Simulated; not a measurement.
# As4H12, a composed functional: a self-consistent calculation at fixed positions

Program: an electronic-structure code (development build), plane waves with its own PAW datasets. The cell is strained, with displaced atoms. It was generated, and needn't be a real material.

## Input

Lengths are in Å, energies in eV and positions fractional. Keys for the starting density, mixing and convergence are left out.

```yaml
crystal:
  lattice:
    - [6.613112, -0.115155, 0.193497]
    - [-0.115155, 6.408174, -0.083973]
    - [0.193497, -0.083973, 6.619188]
  atoms:
    - { symbol: As, position: [0.249616, 0.257484, 0.254578] }
    - { symbol: As, position: [0.262498, 0.758328, 0.747162] }
    - { symbol: As, position: [0.746407, 0.74343, 0.264823] }
    - { symbol: As, position: [0.746859, 0.253584, 0.752863] }
    - { symbol: H, position: [0.175729, 0.490728, 0.991043] }
    - { symbol: H, position: [0.988036, 0.680131, 0.501074] }
    - { symbol: H, position: [0.807923, 0.497669, 0.018721] }
    - { symbol: H, position: [0.001482, 0.322077, 0.515144] }
    - { symbol: H, position: [0.000414, 0.187904, 0.502205] }
    - { symbol: H, position: [0.508167, 0.995846, 0.686898] }
    - { symbol: H, position: [0.971068, 0.830164, 0.507369] }
    - { symbol: H, position: [0.506401, 0.004542, 0.316491] }
    - { symbol: H, position: [0.305152, 0.503202, 0.999776] }
    - { symbol: H, position: [0.505478, 0.997879, 0.185525] }
    - { symbol: H, position: [0.689743, 0.490297, 0.007543] }
    - { symbol: H, position: [0.491902, 0.005218, 0.806046] }
kpoints:
  mp_grid: { grid: [3, 3, 3], shift: [0.0, 0.5, 0.5] }
magnetization:
  spin_polarized: false
scf:
  occupations: { method: fermi_dirac }
  lower_state_search: "off"
hamiltonian:
  pseudopotentials: { kind: paw }
  xc: { exchange: { slater: 0.25, pbe: 0.75 }, correlation: lda }
basis:
  ecutwfc: 420
```

## Result

- Free energy: -19634.5689 eV per cell, -1227.1606 eV per atom (its zero depends on the PAW datasets)
- Energy extrapolated to zero smearing: -19634.3842 eV per cell
- Valence electrons: 72
- k-points at the start of the run: 14
- Spin: not polarised

Electrons near each atom are the smooth valence density's integral over a sphere (radii in Å: As 1.40, H 0.66). The spheres may overlap, only waves up to 11 Å⁻¹ are summed, and the values aren't ionic charges.

| Atom | Electrons |
|---|---|
| As 1 | 13.53 |
| As 2 | 13.54 |
| As 3 | 13.53 |
| As 4 | 13.58 |
| H 5 | 0.68 |
| H 6 | 0.61 |
| H 7 | 0.74 |
| H 8 | 0.68 |
| H 9 | 0.68 |
| H 10 | 0.74 |
| H 11 | 0.61 |
| H 12 | 0.67 |
| H 13 | 0.68 |
| H 14 | 0.68 |
| H 15 | 0.74 |
| H 16 | 0.74 |

Long-wave Fourier components of the smooth valence density, as its integral over the cell times exp(-iG·r), in electrons:

| h k l | d, Å | Re | Im |
|---|---|---|---|
| 0 0 1 | 6.609 | -1.71 | 0.14 |
| 1 0 0 | 6.602 | -1.53 | 0.34 |
| 0 1 0 | 6.404 | -0.78 | -0.17 |
| 1 0 1 | 4.812 | -2.75 | -1.44 |
| 1 -1 0 | 4.677 | -2.92 | 0.29 |
| 0 1 -1 | 4.656 | -2.96 | -2.86 |
| 0 1 1 | 4.544 | -2.91 | 0.21 |
| 1 0 -1 | 4.541 | -2.83 | 0.30 |
| 1 1 0 | 4.520 | -3.15 | -1.84 |
| 1 -1 1 | 3.928 | -1.26 | -46.3 |
| 1 1 1 | 3.770 | 2.81 | 45.2 |
| 1 -1 -1 | 3.717 | -1.99 | 44.8 |
| 1 1 -1 | 3.692 | 0.28 | -44.6 |
| 0 0 2 | 3.305 | -38.8 | 2.19 |

This state isn't known to be the ground state.
